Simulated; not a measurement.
# ReAg2Cl6, a composed functional: a self-consistent calculation at fixed positions

Program: an electronic-structure code (development build), plane waves with its own PAW datasets. The cell is disordered. It was generated, and needn't be a real material.

## Input

Lengths are in Å, energies in eV and positions fractional. Keys for the starting density, mixing and convergence are left out.

```yaml
crystal:
  lattice:
    - [6.71044, 0.314384, -0.369328]
    - [0.522532, 6.541453, 0.252381]
    - [0.634166, 0.565089, 5.201601]
  atoms:
    - { symbol: Re, position: [0.147354, 0.096609, 0.21041] }
    - { symbol: Ag, position: [0.500191, 0.412043, 0.943119] }
    - { symbol: Ag, position: [0.437147, 0.919899, 0.719407] }
    - { symbol: Cl, position: [0.684023, 0.255887, 0.455527] }
    - { symbol: Cl, position: [0.913041, 0.528957, 0.056507] }
    - { symbol: Cl, position: [0.927729, 0.946015, 0.723637] }
    - { symbol: Cl, position: [0.804599, 0.611927, 0.558509] }
    - { symbol: Cl, position: [0.140277, 0.342982, 0.663788] }
    - { symbol: Cl, position: [0.712963, 0.934706, 0.180511] }
kpoints:
  mp_grid: { grid: [3, 3, 4], shift: [0.0, 0.0, 0.5] }
magnetization:
  spin_polarized: false
scf:
  occupations: { method: fermi_dirac, width: 0.05 }
  lower_state_search: "off"
hamiltonian:
  pseudopotentials: { kind: paw }
  xc: { exchange: r2scan, correlation: pbe }
basis:
  ecutwfc: 500
```

## Result

- Free energy: -32577.4387 eV per cell, -3619.7154 eV per atom (its zero depends on the PAW datasets)
- Energy extrapolated to zero smearing: -32577.3951 eV per cell
- Valence electrons: 95
- k-points at the start of the run: 18
- Spin: not polarised

Electrons near each atom are the smooth valence density's integral over a sphere (radii in Å: Re 1.40, Ag 1.40, Cl 1.28). The spheres may overlap, only waves up to 11 Å⁻¹ are summed, and the values aren't ionic charges.

| Atom | Electrons |
|---|---|
| Re 1 | 12.76 |
| Ag 2 | 17.69 |
| Ag 3 | 17.70 |
| Cl 4 | 6.11 |
| Cl 5 | 6.07 |
| Cl 6 | 6.08 |
| Cl 7 | 6.05 |
| Cl 8 | 6.08 |
| Cl 9 | 6.09 |

Long-wave Fourier components of the smooth valence density, as its integral over the cell times exp(-iG·r), in electrons:

| h k l | d, Å | Re | Im |
|---|---|---|---|
| 1 0 0 | 6.667 | -12.6 | 1.53 |
| 0 1 0 | 6.446 | 8.03 | -9.79 |
| 0 0 1 | 5.200 | 8.26 | 14.0 |
| 1 1 0 | 4.924 | -5.52 | -10.6 |
| 1 -1 0 | 4.390 | 8.93 | -9.81 |
| 0 1 1 | 4.374 | -19.9 | -6.46 |
| 1 0 1 | 4.210 | -4.87 | -20.9 |
| 1 0 -1 | 3.999 | -11.7 | 13.7 |
| 1 1 1 | 3.881 | 9.75 | 2.92 |
| 0 1 -1 | 3.784 | -2.13 | -3.98 |
| 1 -1 -1 | 3.468 | 15.9 | 5.37 |
| 2 0 0 | 3.333 | 14.9 | 1.44 |
| 1 1 -1 | 3.333 | 8.79 | 10.5 |
| 1 -1 1 | 3.251 | 11.7 | -15.9 |

This state isn't known to be the ground state.
